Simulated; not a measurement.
# Lu4F6C2, PBE: a self-consistent calculation at fixed positions

Program: an electronic-structure code (development build), plane waves with its own PAW datasets. The cell is a known structure type with other elements put in, at an estimated volume. It was generated, and needn't be a real material.

## Input

Lengths are in Å, energies in eV and positions fractional. Keys for the starting density, mixing and convergence are left out.

```yaml
crystal:
  lattice:
    - [5.222861, 0.0, 0.0]
    - [0.0, 10.278555, 0.0]
    - [-0.120472, 0.0, 3.500178]
  atoms:
    - { symbol: Lu, position: [0.21142, 0.07801, 0.21877] }
    - { symbol: Lu, position: [0.78858, 0.57801, 0.78123] }
    - { symbol: Lu, position: [0.78858, 0.92199, 0.78123] }
    - { symbol: Lu, position: [0.21142, 0.42199, 0.21877] }
    - { symbol: F, position: [0.97811, 0.25, 0.89] }
    - { symbol: F, position: [0.02189, 0.75, 0.11] }
    - { symbol: F, position: [0.38895, 0.63624, 0.33011] }
    - { symbol: F, position: [0.61105, 0.13624, 0.66989] }
    - { symbol: F, position: [0.61105, 0.36376, 0.66989] }
    - { symbol: F, position: [0.38895, 0.86376, 0.33011] }
    - { symbol: C, position: [0.26655, 0.75, 0.26433] }
    - { symbol: C, position: [0.73345, 0.25, 0.73567] }
kpoints:
  mp_grid: { grid: [4, 2, 5], shift: [0.0, 0.5, 0.0] }
magnetization:
  spin_polarized: false
scf:
  occupations: { method: fermi_dirac }
  lower_state_search: "off"
hamiltonian:
  pseudopotentials: { kind: paw }
  xc: pbe
basis:
  ecutwfc: 420
```

## Result

- Free energy: -64262.4192 eV per cell, -5355.2016 eV per atom (its zero depends on the PAW datasets)
- Energy extrapolated to zero smearing: -64262.2658 eV per cell
- Valence electrons: 150
- k-points at the start of the run: 11
- Spin: not polarised

Electrons near each atom are the smooth valence density's integral over a sphere (radii in Å: Lu 1.40, F 0.96, C 1.06). The spheres may overlap, only waves up to 11 Å⁻¹ are summed, and the values aren't ionic charges.

| Atom | Electrons |
|---|---|
| Lu 1 | 22.88 |
| Lu 2 | 22.88 |
| Lu 3 | 22.88 |
| Lu 4 | 22.88 |
| F 5 | 6.86 |
| F 6 | 6.86 |
| F 7 | 6.87 |
| F 8 | 6.87 |
| F 9 | 6.87 |
| F 10 | 6.87 |
| C 11 | 5.32 |
| C 12 | 5.32 |

Long-wave Fourier components of the smooth valence density, as its integral over the cell times exp(-iG·r), in electrons:

| h k l | d, Å | Re | Im |
|---|---|---|---|
| 1 0 0 | 5.220 | 13.4 | 0.00 |
| 0 2 0 | 5.139 | 25.4 | 0.00 |
| 1 1 0 | 4.654 | -18.2 | 0.00 |
| 1 -1 0 | 4.654 | 18.2 | 0.00 |
| 1 2 0 | 3.662 | 2.28 | 0.00 |
| 1 -2 0 | 3.662 | 2.28 | 0.00 |
| 0 0 1 | 3.500 | 11.7 | 0.00 |
| 0 1 1 | 3.313 | -7.26 | 0.00 |
| 0 1 -1 | 3.313 | 7.26 | 0.00 |
| 1 0 -1 | 2.954 | 99.8 | 0.00 |
| 0 2 1 | 2.893 | 1.19 | 0.00 |
| 0 2 -1 | 2.893 | 1.19 | 0.00 |
| 1 3 0 | 2.864 | -63.0 | 0.00 |
| 1 -3 0 | 2.864 | 63.0 | 0.00 |

This state isn't known to be the ground state.
